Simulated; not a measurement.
# H4I6O2K2, r2SCAN: a self-consistent calculation at fixed positions

Program: an electronic-structure code (development build), plane waves with its own PAW datasets. The cell is strained, with displaced atoms. It was generated, and needn't be a real material.

## Input

Lengths are in Å, energies in eV and positions fractional. Keys for the starting density, mixing and convergence are left out.

```yaml
crystal:
  lattice:
    - [4.60375, 0.032363, 0.117004]
    - [0.070242, 10.186545, -0.281599]
    - [0.533147, -0.240123, 8.631109]
  atoms:
    - { symbol: H, position: [0.399575, 0.792032, 0.361275] }
    - { symbol: H, position: [0.893346, 0.202289, 0.863455] }
    - { symbol: H, position: [0.386231, 0.652549, 0.335722] }
    - { symbol: H, position: [0.864926, 0.3455, 0.833428] }
    - { symbol: I, position: [0.404459, 0.028097, 0.007525] }
    - { symbol: I, position: [0.911397, 0.965052, 0.51108] }
    - { symbol: O, position: [0.40476, 0.732198, 0.294782] }
    - { symbol: O, position: [0.903431, 0.253663, 0.78763] }
    - { symbol: I, position: [0.924349, 0.447195, 0.427222] }
    - { symbol: I, position: [0.441803, 0.539166, 0.902334] }
    - { symbol: K, position: [0.903131, 0.755203, 0.121993] }
    - { symbol: K, position: [0.396038, 0.229213, 0.622117] }
    - { symbol: I, position: [0.183531, 0.240129, 0.195922] }
    - { symbol: I, position: [0.671103, 0.759015, 0.706238] }
kpoints:
  mp_grid: { grid: [4, 2, 2], shift: [0.0, 0.0, 0.0] }
magnetization:
  spin_polarized: false
scf:
  occupations: { method: gaussian, width: 0.0453 }
  lower_state_search: "off"
hamiltonian:
  pseudopotentials: { kind: paw }
  xc: r2scan
basis:
  ecutwfc: 500
```

## Result

- Free energy: -49460.5544 eV per cell, -3532.8967 eV per atom (its zero depends on the PAW datasets)
- Energy extrapolated to zero smearing: -49460.5544 eV per cell
- Valence electrons: 136
- k-points at the start of the run: 12
- Spin: not polarised

Electrons near each atom are the smooth valence density's integral over a sphere (radii in Å: H 0.66, I 1.40, O 0.95, K 1.40). The spheres may overlap, only waves up to 11 Å⁻¹ are summed, and the values aren't ionic charges.

| Atom | Electrons |
|---|---|
| H 1 | 1.56 |
| H 2 | 1.38 |
| H 3 | 1.22 |
| H 4 | 0.95 |
| I 5 | 15.10 |
| I 6 | 15.06 |
| O 7 | 6.23 |
| O 8 | 6.09 |
| I 9 | 15.08 |
| I 10 | 15.06 |
| K 11 | 7.81 |
| K 12 | 7.83 |
| I 13 | 15.02 |
| I 14 | 14.96 |

Long-wave Fourier components of the smooth valence density, as the integral over the cell of the density times exp(-iG·r), in electrons:

| h k l | d, Å | Re | Im |
|---|---|---|---|
| 0 1 0 | 10.174 | 2.61 | -0.63 |
| 0 0 1 | 8.605 | -0.57 | 2.85 |
| 0 1 -1 | 6.760 | 10.0 | -0.38 |
| 0 1 1 | 6.395 | -8.33 | -2.01 |
| 0 2 0 | 5.087 | -5.00 | 0.59 |
| 1 0 0 | 4.587 | -1.10 | 0.28 |
| 0 2 -1 | 4.491 | -3.31 | -23.4 |
| 0 0 2 | 4.302 | 7.22 | -0.64 |
| 0 2 1 | 4.275 | 2.99 | -18.8 |
| 1 1 0 | 4.210 | -21.4 | -15.5 |
| 1 0 1 | 4.204 | -46.2 | -40.1 |
| 1 -1 0 | 4.154 | 23.1 | 11.8 |
| 0 1 -2 | 4.045 | 13.8 | 24.5 |
| 1 0 -1 | 3.908 | -7.58 | -3.47 |

This state isn't known to be the ground state.
